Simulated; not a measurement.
# YbIrAl4Si2, PBE: a self-consistent calculation at fixed positions

Program: an electronic-structure code (development build), plane waves with its own PAW datasets. The cell is a known structure type with other elements put in, then strained and with its atoms displaced. It was generated, and needn't be a real material.

## Input

Lengths are in Å, energies in eV and positions fractional. Keys for the starting density, mixing and convergence are left out.

```yaml
crystal:
  lattice:
    - [4.127263, 0.07943, 0.004497]
    - [0.07943, 4.231584, -0.050691]
    - [0.008866, -0.099945, 8.300039]
  atoms:
    - { symbol: Yb, position: [0.986016, 0.00492, 0.506599] }
    - { symbol: Ir, position: [0.958675, 0.02173, 0.975557] }
    - { symbol: Al, position: [0.008451, 0.569037, 0.175126] }
    - { symbol: Al, position: [0.539898, 0.03445, 0.168312] }
    - { symbol: Al, position: [0.996342, 0.474693, 0.86339] }
    - { symbol: Al, position: [0.46447, 0.004048, 0.854996] }
    - { symbol: Si, position: [0.487764, 0.501472, 0.328227] }
    - { symbol: Si, position: [0.55081, 0.46519, 0.604826] }
kpoints:
  mp_grid: { grid: [4, 4, 2], shift: [0.5, 0.5, 0.0] }
magnetization:
  spin_polarized: false
scf:
  occupations: { method: fermi_dirac }
  lower_state_search: "off"
hamiltonian:
  pseudopotentials: { kind: paw }
  xc: pbe
basis:
  ecutwfc: 420
```

## Result

- Free energy: -29153.7791 eV per cell, -3644.2224 eV per atom (its zero depends on the PAW datasets)
- Energy extrapolated to zero smearing: -29153.7118 eV per cell
- Valence electrons: 61
- k-points at the start of the run: 16
- Spin: not polarised

Electrons near each atom are the smooth valence density's integral over a sphere (radii in Å: Yb 1.40, Ir 1.40, Al 1.40, Si 1.40). The spheres may overlap, only waves up to 11 Å⁻¹ are summed, and the values aren't ionic charges.

| Atom | Electrons |
|---|---|
| Yb 1 | 22.03 |
| Ir 2 | 16.64 |
| Al 3 | 2.36 |
| Al 4 | 2.46 |
| Al 5 | 2.67 |
| Al 6 | 2.62 |
| Si 7 | 3.66 |
| Si 8 | 3.36 |

Long-wave Fourier components of the smooth valence density, as its integral over the cell times exp(-iG·r), in electrons:

| h k l | d, Å | Re | Im |
|---|---|---|---|
| 0 0 1 | 8.298 | -5.78 | 1.95 |
| 0 1 0 | 4.228 | 28.0 | -2.84 |
| 0 0 2 | 4.149 | 28.9 | 2.30 |
| 1 0 0 | 4.125 | 27.4 | 5.54 |
| 0 1 -1 | 3.805 | -5.10 | -4.00 |
| 0 1 1 | 3.731 | -3.38 | 2.36 |
| 1 0 1 | 3.698 | -5.27 | 4.08 |
| 1 0 -1 | 3.690 | -3.91 | -1.99 |
| 1 1 0 | 3.010 | 26.7 | 2.48 |
| 0 1 -2 | 2.998 | 25.8 | -3.70 |
| 1 0 2 | 2.929 | 25.3 | 5.64 |
| 0 1 2 | 2.926 | 25.9 | -0.20 |
| 1 0 -2 | 2.921 | 25.4 | 2.30 |
| 1 -1 0 | 2.898 | 24.9 | 5.04 |

This state isn't known to be the ground state.
